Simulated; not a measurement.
# O2Sm2Te, r2SCAN with spin-orbit coupling: a self-consistent calculation at fixed positions

Program: an electronic-structure code (development build), plane waves with its own PAW datasets. The cell is strained, with displaced atoms. It was generated, and needn't be a real material.

## Input

Lengths are in Å, energies in eV and positions fractional. Keys for the starting density, mixing and convergence are left out.

```yaml
crystal:
  lattice:
    - [-0.050936, 4.13038, 0.057804]
    - [4.171476, -0.050936, 0.101386]
    - [1.899823, 1.948244, -6.486727]
  atoms:
    - { symbol: O, position: [0.207738, 0.739053, 0.548887] }
    - { symbol: O, position: [0.712218, 0.214168, 0.503013] }
    - { symbol: Sm, position: [0.361079, 0.219743, 0.345373], spin: 5, spin_axis: [0.27008, 0.27696, -0.92215] }
    - { symbol: Sm, position: [0.673117, 0.679643, 0.68352], spin: 5, spin_axis: [0.27008, 0.27696, -0.92215] }
    - { symbol: Te, position: [0.016079, 0.93838, 0.045813] }
kpoints:
  mp_grid: { grid: [5, 5, 3], shift: [0.5, 0.5, 0.0] }
magnetization:
  noncollinear: true
  spin_orbit: true
scf:
  occupations: { method: fermi_dirac, width: 0.0603 }
hamiltonian:
  pseudopotentials: { kind: paw_fr }
  xc: r2scan
basis:
  ecutwfc: 500
```

## Result

- Free energy: -24610.8147 eV per cell, -4922.1629 eV per atom (its zero depends on the PAW datasets)
- Energy extrapolated to zero smearing: -24610.8028 eV per cell
- Valence electrons: 60
- k-points at the start of the run: 75
- Spin: spinor wavefunctions
- Total spin moment of the cell: about (2.7, 2.8, -9.2) μB

Electrons near each atom are the smooth valence density's integral over a sphere (radii in Å: O 0.95, Sm 1.40, Te 1.40). The spheres may overlap, only waves up to 11 Å⁻¹ are summed, and the values aren't ionic charges. The spin moments are the program's own, under a smooth weight round each atom that overlaps its neighbours', so an atom can show some of a neighbour's spin and they needn't add up to the total.

| Atom | Electrons | Spin moment (x, y, z), μB |
|---|---|---|
| O 1 | 5.77 | 0.04, 0.04, -0.12 |
| O 2 | 5.76 | 0.04, 0.04, -0.12 |
| Sm 3 | 13.86 | 1.31, 1.34, -4.48 |
| Sm 4 | 13.72 | 1.33, 1.36, -4.53 |
| Te 5 | 14.15 | -0.03, -0.03, 0.10 |

Long-wave Fourier components of the smooth valence density, as its integral over the cell times exp(-iG·r), in electrons:

| h k l | d, Å | Re | Im |
|---|---|---|---|
| 0 0 1 | 6.559 | -10.8 | -1.00 |
| 0 1 0 | 4.029 | 9.14 | 3.69 |
| 1 0 0 | 3.971 | -0.18 | 0.10 |
| 0 1 1 | 3.916 | -7.63 | -2.64 |
| 1 0 1 | 3.906 | 2.54 | -2.35 |
| 0 0 2 | 3.279 | 7.57 | -6.74 |
| 0 1 -1 | 3.093 | 23.4 | 12.8 |
| 1 0 -1 | 3.046 | 25.6 | 0.92 |
| 1 -1 0 | 2.971 | 13.2 | -11.6 |
| 1 0 2 | 2.959 | 21.2 | -10.4 |
| 0 1 2 | 2.945 | 27.7 | -0.25 |
| 1 1 1 | 2.896 | 16.2 | -0.21 |
| 1 -1 1 | 2.721 | 3.32 | -0.09 |
| 1 1 0 | 2.704 | 4.44 | 3.26 |

This state isn't known to be the ground state. An open f shell has many self-consistent states, and a run often ends in a higher one.
